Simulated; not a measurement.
# Ag2Sb2Li4, RPBE: a self-consistent calculation at fixed positions

Program: an electronic-structure code (development build), plane waves with its own PAW datasets. The cell is strained, with displaced atoms. It was generated, and needn't be a real material.

## Input

Lengths are in Å, energies in eV and positions fractional. Keys for the starting density, mixing and convergence are left out.

```yaml
crystal:
  lattice:
    - [-3.246671, 6.593729, 3.435618]
    - [3.27796, 0.045161, 3.376586]
    - [3.368737, 3.380706, -0.045616]
  atoms:
    - { symbol: Ag, position: [0.432753, 0.180934, 0.628819] }
    - { symbol: Ag, position: [0.89626, 0.72212, 0.749781] }
    - { symbol: Sb, position: [0.974276, 0.948346, 0.02415] }
    - { symbol: Sb, position: [0.47627, 0.441033, 0.992709] }
    - { symbol: Li, position: [0.114163, 0.412843, 0.283426] }
    - { symbol: Li, position: [0.660322, 0.931517, 0.221777] }
    - { symbol: Li, position: [0.265543, 0.69832, 0.606871] }
    - { symbol: Li, position: [0.731003, 0.235813, 0.4671] }
kpoints:
  mp_grid: { grid: [3, 5, 5], shift: [0.5, 0.5, 0.0] }
magnetization:
  spin_polarized: false
scf:
  occupations: { method: gaussian, width: 0.113 }
  lower_state_search: "off"
hamiltonian:
  pseudopotentials: { kind: paw }
  xc: rpbe
basis:
  ecutwfc: 420
```

## Result

- Free energy: -29006.2505 eV per cell, -3625.7813 eV per atom (its zero depends on the PAW datasets)
- Energy extrapolated to zero smearing: -29006.2505 eV per cell
- Valence electrons: 80
- k-points at the start of the run: 38
- Spin: not polarised

Electrons near each atom are the smooth valence density's integral over a sphere (radii in Å: Ag 1.40, Sb 1.40, Li 1.40). The spheres may overlap, only waves up to 11 Å⁻¹ are summed, and the values aren't ionic charges.

| Atom | Electrons |
|---|---|
| Ag 1 | 18.20 |
| Ag 2 | 18.28 |
| Sb 3 | 13.43 |
| Sb 4 | 13.25 |
| Li 5 | 2.70 |
| Li 6 | 2.87 |
| Li 7 | 2.64 |
| Li 8 | 2.81 |

Long-wave Fourier components of the smooth valence density, as the integral over the cell of the density times exp(-iG·r), in electrons:

| h k l | d, Å | Re | Im |
|---|---|---|---|
| 1 0 0 | 7.699 | -2.08 | 4.17 |
| 1 0 1 | 4.068 | 7.10 | 3.86 |
| 0 1 0 | 4.063 | 3.54 | 0.34 |
| 0 1 1 | 4.018 | -9.28 | 9.08 |
| 0 0 1 | 3.947 | 7.61 | 21.1 |
| 1 1 1 | 3.877 | 7.80 | -12.3 |
| 2 0 0 | 3.850 | 29.2 | 27.5 |
| 1 -1 0 | 3.805 | 22.4 | -26.7 |
| 1 1 0 | 3.413 | -2.96 | 30.1 |
| 2 0 1 | 3.326 | -8.81 | 8.02 |
| 1 -1 -1 | 3.314 | -2.55 | -0.13 |
| 1 0 -1 | 3.135 | 9.83 | 4.45 |
| 2 1 1 | 3.088 | -4.12 | -2.42 |
| 2 -1 0 | 2.998 | 6.90 | 7.07 |

This state isn't known to be the ground state.
